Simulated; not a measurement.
# Bi6Ge3La2, r2SCAN: a self-consistent calculation at fixed positions

Program: an electronic-structure code (development build), plane waves with its own PAW datasets. The cell is a known structure type with other elements put in, at an estimated volume. It was generated, and needn't be a real material.

## Input

Lengths are in Å, energies in eV and positions fractional. Keys for the starting density, mixing and convergence are left out.

```yaml
crystal:
  lattice:
    - [8.817507, 0.0, 0.0]
    - [-4.408754, 7.636189, 0.0]
    - [0.0, 0.0, 4.74641]
  atoms:
    - { symbol: Bi, position: [0.188, 0.0, 0.0] }
    - { symbol: Bi, position: [0.812, 0.812, 0.0] }
    - { symbol: Bi, position: [0.0, 0.188, 0.0] }
    - { symbol: Ge, position: [0.3775, 0.0, 0.5] }
    - { symbol: Ge, position: [0.6225, 0.6225, 0.5] }
    - { symbol: Ge, position: [0.0, 0.3775, 0.5] }
    - { symbol: La, position: [0.3333, 0.6667, 0.0] }
    - { symbol: La, position: [0.6667, 0.3333, 0.0] }
    - { symbol: Bi, position: [0.7089, 0.0, 0.5] }
    - { symbol: Bi, position: [0.2911, 0.2911, 0.5] }
    - { symbol: Bi, position: [0.0, 0.7089, 0.5] }
kpoints:
  mp_grid: { grid: [3, 3, 4], shift: [0.0, 0.0, 0.5] }
magnetization:
  spin_polarized: false
scf:
  occupations: { method: fermi_dirac }
  lower_state_search: "off"
hamiltonian:
  pseudopotentials: { kind: paw }
  xc: r2scan
basis:
  ecutwfc: 500
```

## Result

- Free energy: -99902.8964 eV per cell, -9082.0815 eV per atom (its zero depends on the PAW datasets)
- Energy extrapolated to zero smearing: -99902.7811 eV per cell
- Valence electrons: 154
- k-points at the start of the run: 8
- Spin: not polarised

Electrons near each atom are the smooth valence density's integral over a sphere (radii in Å: Bi 1.40, Ge 1.40, La 1.40). The spheres may overlap, only waves up to 11 Å⁻¹ are summed, and the values aren't ionic charges.

| Atom | Electrons |
|---|---|
| Bi 1 | 12.99 |
| Bi 2 | 12.99 |
| Bi 3 | 12.99 |
| Ge 4 | 12.84 |
| Ge 5 | 12.84 |
| Ge 6 | 12.84 |
| La 7 | 8.10 |
| La 8 | 8.10 |
| Bi 9 | 12.86 |
| Bi 10 | 12.86 |
| Bi 11 | 12.86 |

Long-wave Fourier components of the smooth valence density, as its integral over the cell times exp(-iG·r), in electrons:

| h k l | d, Å | Re | Im |
|---|---|---|---|
| 1 0 0 | 7.636 | 15.2 | 0.00 |
| 0 1 0 | 7.636 | 15.2 | 0.00 |
| 1 -1 0 | 7.636 | 15.2 | 0.00 |
| 0 0 1 | 4.746 | -21.9 | 0.00 |
| 1 1 0 | 4.409 | -17.9 | -13.7 |
| 1 -2 0 | 4.409 | -17.9 | -13.7 |
| 2 -1 0 | 4.409 | -17.9 | 13.7 |
| 0 1 1 | 4.031 | 12.1 | 0.00 |
| 0 1 -1 | 4.031 | 12.1 | 0.00 |
| 1 0 1 | 4.031 | 12.1 | 0.00 |
| 1 0 -1 | 4.031 | 12.1 | 0.00 |
| 1 -1 1 | 4.031 | 12.1 | 0.00 |
| 1 -1 -1 | 4.031 | 12.1 | 0.00 |
| 2 0 0 | 3.818 | -5.34 | 0.00 |

This state isn't known to be the ground state.
